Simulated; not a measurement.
# Sr2MoMgO6, PBE: a self-consistent calculation at fixed positions

Program: an electronic-structure code (development build), plane waves with its own PAW datasets. The cell matches entry 4001304 of the Crystallography Open Database, at 1.004 times its volume per atom.

## Input

Lengths are in Å, energies in eV and positions fractional. Keys for the starting density, mixing and convergence are left out.

```yaml
crystal:
  lattice:
    - [-0.001462, 5.576901, 0.0]
    - [5.57557, 0.0, 0.0]
    - [2.787745, 2.786924, -3.966661]
  atoms:
    - { symbol: Sr, position: [0.25154, 0.7515, 0.4998] }
    - { symbol: Sr, position: [0.74846, 0.2485, 0.5002] }
    - { symbol: Mo, position: [0.0, 0.0, 0.0] }
    - { symbol: Mg, position: [0.5, 0.5, 0.0] }
    - { symbol: O, position: [0.23148, 0.2408, 0.50606] }
    - { symbol: O, position: [0.76852, 0.7592, 0.49394] }
    - { symbol: O, position: [0.2188, 0.25862, 0.01536] }
    - { symbol: O, position: [0.7812, 0.74138, 0.98464] }
    - { symbol: O, position: [0.26686, 0.77728, 0.0164] }
    - { symbol: O, position: [0.73314, 0.22272, 0.9836] }
kpoints:
  mp_grid: { grid: [4, 4, 5], shift: [0.5, 0.5, 0.5] }
magnetization:
  spin_polarized: false
scf:
  occupations: { method: fermi_dirac }
  lower_state_search: "off"
hamiltonian:
  pseudopotentials: { kind: paw }
  xc: pbe
basis:
  ecutwfc: 420
```

## Result

- Free energy: -17384.0683 eV per cell, -1738.4068 eV per atom (its zero depends on the PAW datasets)
- Energy extrapolated to zero smearing: -17384.0683 eV per cell
- Valence electrons: 80
- k-points at the start of the run: 40
- Spin: not polarised

Electrons near each atom are the smooth valence density's integral over a sphere (radii in Å: Sr 1.40, Mo 1.40, Mg 1.40, O 0.95). The spheres may overlap, only waves up to 11 Å⁻¹ are summed, and the values aren't ionic charges.

| Atom | Electrons |
|---|---|
| Sr 1 | 8.05 |
| Sr 2 | 8.05 |
| Mo 3 | 13.50 |
| Mg 4 | 10.08 |
| O 5 | 5.72 |
| O 6 | 5.72 |
| O 7 | 5.73 |
| O 8 | 5.73 |
| O 9 | 5.73 |
| O 10 | 5.73 |

Long-wave Fourier components of the smooth valence density, as the integral over the cell of the density times exp(-iG·r), in electrons:

| h k l | d, Å | Re | Im |
|---|---|---|---|
| 1 0 0 | 4.563 | 4.03 | 0.00 |
| 0 1 1 | 4.562 | 2.92 | 0.00 |
| 0 1 0 | 4.561 | 3.95 | 0.00 |
| 0 0 1 | 3.967 | 15.4 | 0.00 |
| 1 -1 0 | 3.943 | 15.1 | 0.00 |
| 1 1 1 | 3.942 | 14.6 | 0.00 |
| 1 -1 -1 | 2.797 | 13.3 | 0.00 |
| 1 1 0 | 2.796 | 13.6 | 0.00 |
| 1 -1 1 | 2.796 | 13.6 | 0.00 |
| 1 1 2 | 2.796 | 12.7 | 0.00 |
| 2 0 1 | 2.788 | 14.3 | 0.00 |
| 0 2 1 | 2.788 | 14.7 | 0.00 |
| 1 0 -1 | 2.390 | 0.36 | 0.00 |
| 0 1 2 | 2.389 | 0.14 | 0.00 |

This state isn't known to be the ground state.
